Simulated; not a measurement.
# NiLu, HSE06: a self-consistent calculation at fixed positions

Program: an electronic-structure code (development build), plane waves with its own PAW datasets. The cell is a known structure type with other elements put in, at an estimated volume. It was generated, and needn't be a real material.

## Input

Lengths are in Å, energies in eV and positions fractional. Keys for the starting density, mixing and convergence are left out.

```yaml
crystal:
  lattice:
    - [3.275951, 0.0, 0.0]
    - [0.0, 3.275951, 0.0]
    - [0.0, 0.0, 3.275951]
  atoms:
    - { symbol: Ni, position: [0.5, 0.5, 0.5] }
    - { symbol: Lu, position: [0.0, 0.0, 0.0] }
kpoints:
  mp_grid: { grid: [4, 4, 4], shift: [0, 0, 0] }
magnetization:
  spin_polarized: false
scf:
  occupations: { method: fermi_dirac }
hamiltonian:
  pseudopotentials: { kind: paw }
  xc: hse06
basis:
  ecutwfc: 420
```

## Result

The hybrid ran on the mesh above. Its free energy and density were then corrected to a 6×6×6 mesh, by adding the change that a PBE run showed between the two meshes.

- Free energy: -20570.7141 eV per cell, -10285.3571 eV per atom (its zero depends on the PAW datasets)
- Valence electrons: 43
- k-points at the start of the run: 10
- Spin: not polarised

Electrons near each atom are the smooth valence density's integral over a sphere (radii in Å: Ni 1.38, Lu 1.40). The spheres may overlap, only waves up to 11 Å⁻¹ are summed, and the values aren't ionic charges.

| Atom | Electrons |
|---|---|
| Ni 1 | 17.67 |
| Lu 2 | 22.97 |

Long-wave Fourier components of the smooth valence density, as the integral over the cell of the density times exp(-iG·r), in electrons:

| h k l | d, Å | Re | Im |
|---|---|---|---|
| 0 0 1 | 3.276 | 3.74 | 0.00 |
| 0 1 0 | 3.276 | 3.74 | 0.00 |
| 1 0 0 | 3.276 | 3.74 | 0.00 |
| 0 1 1 | 2.316 | 26.1 | 0.00 |
| 0 1 -1 | 2.316 | 26.1 | 0.00 |
| 1 0 1 | 2.316 | 26.1 | 0.00 |
| 1 0 -1 | 2.316 | 26.1 | 0.00 |
| 1 1 0 | 2.316 | 26.1 | 0.00 |
| 1 -1 0 | 2.316 | 26.1 | 0.00 |
| 1 1 1 | 1.891 | 1.93 | 0.00 |
| 1 1 -1 | 1.891 | 1.93 | 0.00 |
| 1 -1 1 | 1.891 | 1.93 | 0.00 |
| 1 -1 -1 | 1.891 | 1.93 | 0.00 |
| 0 0 2 | 1.638 | 18.5 | 0.00 |

This state isn't known to be the ground state. Spin polarisation was switched off, and a magnetic state may lie much lower.
